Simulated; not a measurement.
# O5Li5Bi, LDA: a self-consistent calculation at fixed positions

Program: an electronic-structure code (development build), plane waves with its own PAW datasets. The cell is strained, with displaced atoms. It was generated, and needn't be a real material.

## Input

Lengths are in Å, energies in eV and positions fractional. Keys for the starting density, mixing and convergence are left out.

```yaml
crystal:
  lattice:
    - [0.005139, 4.067795, -0.042871]
    - [4.725576, -2.027726, 0.020286]
    - [1.882434, 0.060339, -5.483917]
  atoms:
    - { symbol: O, position: [0.506348, 0.987389, 0.928423] }
    - { symbol: O, position: [0.796828, 0.673533, 0.27295] }
    - { symbol: Li, position: [0.271057, 0.552486, 0.343299] }
    - { symbol: Bi, position: [0.013084, 0.999147, 0.983053] }
    - { symbol: Li, position: [0.718618, 0.413039, 0.673789] }
    - { symbol: O, position: [0.17706, 0.337711, 0.635466] }
    - { symbol: Li, position: [0.994739, 0.940538, 0.44144] }
    - { symbol: Li, position: [0.661507, 0.289939, 0.178767] }
    - { symbol: O, position: [0.863128, 0.69202, 0.810398] }
    - { symbol: O, position: [0.109268, 0.258864, 0.147591] }
    - { symbol: Li, position: [0.29552, 0.598195, 0.83067] }
kpoints:
  mp_grid: { grid: [5, 4, 4], shift: [0.0, 0.0, 0.0] }
magnetization:
  spin_polarized: false
scf:
  occupations: { method: gaussian, width: 0.0293 }
  lower_state_search: "off"
hamiltonian:
  pseudopotentials: { kind: paw }
  xc: lda
basis:
  ecutwfc: 420
```

## Result

- Free energy: -15873.9769 eV per cell, -1443.0888 eV per atom (its zero depends on the PAW datasets)
- Energy extrapolated to zero smearing: -15873.9769 eV per cell
- Valence electrons: 60
- k-points at the start of the run: 42
- Spin: not polarised

Electrons near each atom are the smooth valence density's integral over a sphere (radii in Å: O 0.95, Li 1.40, Bi 1.40). The spheres may overlap, only waves up to 11 Å⁻¹ are summed, and the values aren't ionic charges.

| Atom | Electrons |
|---|---|
| O 1 | 5.76 |
| O 2 | 5.80 |
| Li 3 | 4.13 |
| Bi 4 | 14.15 |
| Li 5 | 3.98 |
| O 6 | 5.70 |
| Li 7 | 3.76 |
| Li 8 | 3.32 |
| O 9 | 5.73 |
| O 10 | 5.90 |
| Li 11 | 3.80 |

Long-wave Fourier components of the smooth valence density, as the integral over the cell of the density times exp(-iG·r), in electrons:

| h k l | d, Å | Re | Im |
|---|---|---|---|
| 0 0 1 | 5.482 | 15.2 | 2.46 |
| 0 1 0 | 4.472 | 3.84 | -0.14 |
| 0 1 1 | 4.197 | 13.2 | 0.98 |
| 1 -1 0 | 3.708 | 15.0 | 0.05 |
| 1 0 0 | 3.696 | 15.1 | 0.21 |
| 1 0 1 | 3.309 | 5.44 | -0.35 |
| 1 -1 -1 | 3.251 | 1.60 | 2.15 |
| 0 1 -1 | 3.018 | 14.0 | 0.14 |
| 1 -1 1 | 2.919 | 2.31 | -3.89 |
| 1 0 -1 | 2.868 | 1.16 | 2.45 |
| 0 1 2 | 2.773 | 0.92 | 2.20 |
| 0 0 2 | 2.741 | -1.96 | 2.03 |
| 1 1 1 | 2.459 | -0.49 | -4.12 |
| 1 -2 -1 | 2.442 | 3.11 | 3.23 |

This state isn't known to be the ground state.
